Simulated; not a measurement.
# Au2Br6Cs2, r2SCAN: a self-consistent calculation at fixed positions

Program: an electronic-structure code (development build), plane waves with its own PAW datasets. The cell is a slab in vacuum. It was generated, and needn't be a real material.

## Input

Lengths are in Å, energies in eV and positions fractional. Keys for the starting density, mixing and convergence are left out.

```yaml
crystal:
  lattice:
    - [7.688532, 0.0, 0.0]
    - [4.031759, -6.678249, 0.0]
    - [0.0, 0.0, 23.28116767]
  atoms:
    - { symbol: Au, position: [0.904461, 0.916939, 0.43433523] }
    - { symbol: Au, position: [0.219308, 0.247792, 0.57535387] }
    - { symbol: Br, position: [0.038598, 0.067305, 0.49697247] }
    - { symbol: Br, position: [0.038099, 0.621677, 0.49797464] }
    - { symbol: Br, position: [0.764293, 0.756741, 0.37456293] }
    - { symbol: Br, position: [0.766144, 0.193698, 0.37320774] }
    - { symbol: Br, position: [0.929603, 0.395088, 0.63489804] }
    - { symbol: Br, position: [0.514023, 0.099371, 0.51340906] }
    - { symbol: Cs, position: [0.241681, 0.251792, 0.36510196] }
    - { symbol: Cs, position: [0.554256, 0.584103, 0.50478334] }
kpoints:
  mp_grid: { grid: [3, 3, 1], shift: [0.0, 0.0, 0.0] }
magnetization:
  spin_polarized: false
scf:
  occupations: { method: fermi_dirac }
  lower_state_search: "off"
hamiltonian:
  pseudopotentials: { kind: paw }
  xc: r2scan
efield:
  axis: 3
  dipole_correction: true
basis:
  ecutwfc: 500
```

## Result

- Free energy: -54464.9321 eV per cell, -5446.4932 eV per atom (its zero depends on the PAW datasets)
- Energy extrapolated to zero smearing: -54464.9259 eV per cell
- Valence electrons: 98
- k-points at the start of the run: 5
- Spin: not polarised

Electrons near each atom are the smooth valence density's integral over a sphere (radii in Å: Au 1.40, Br 1.40, Cs 1.40). The spheres may overlap, only waves up to 11 Å⁻¹ are summed, and the values aren't ionic charges.

| Atom | Electrons |
|---|---|
| Au 1 | 18.02 |
| Au 2 | 17.86 |
| Br 3 | 6.12 |
| Br 4 | 6.09 |
| Br 5 | 6.14 |
| Br 6 | 6.22 |
| Br 7 | 6.14 |
| Br 8 | 6.16 |
| Cs 9 | 6.67 |
| Cs 10 | 6.67 |

Long-wave Fourier components of the smooth valence density, as its integral over the cell times exp(-iG·r), in electrons:

| h k l | d, Å | Re | Im |
|---|---|---|---|
| 0 0 1 | 23.281 | -83.6 | -9.43 |
| 0 0 2 | 11.641 | 49.0 | 12.1 |
| 0 0 3 | 7.760 | -13.8 | -6.87 |
| 1 1 0 | 6.744 | -17.7 | 8.53 |
| 0 1 0 | 6.678 | 12.6 | -17.1 |
| 1 0 0 | 6.582 | 23.2 | 0.58 |
| 1 1 1 | 6.478 | 25.9 | -16.4 |
| 1 1 -1 | 6.478 | 0.28 | -1.09 |
| 0 1 1 | 6.419 | -2.92 | 1.70 |
| 0 1 -1 | 6.419 | -21.3 | 22.9 |
| 1 0 1 | 6.334 | -6.56 | -1.40 |
| 1 0 -1 | 6.334 | -31.9 | 2.60 |
| 1 1 2 | 5.835 | -22.4 | 23.5 |
| 1 1 -2 | 5.835 | 17.7 | -6.28 |

This state isn't known to be the ground state.
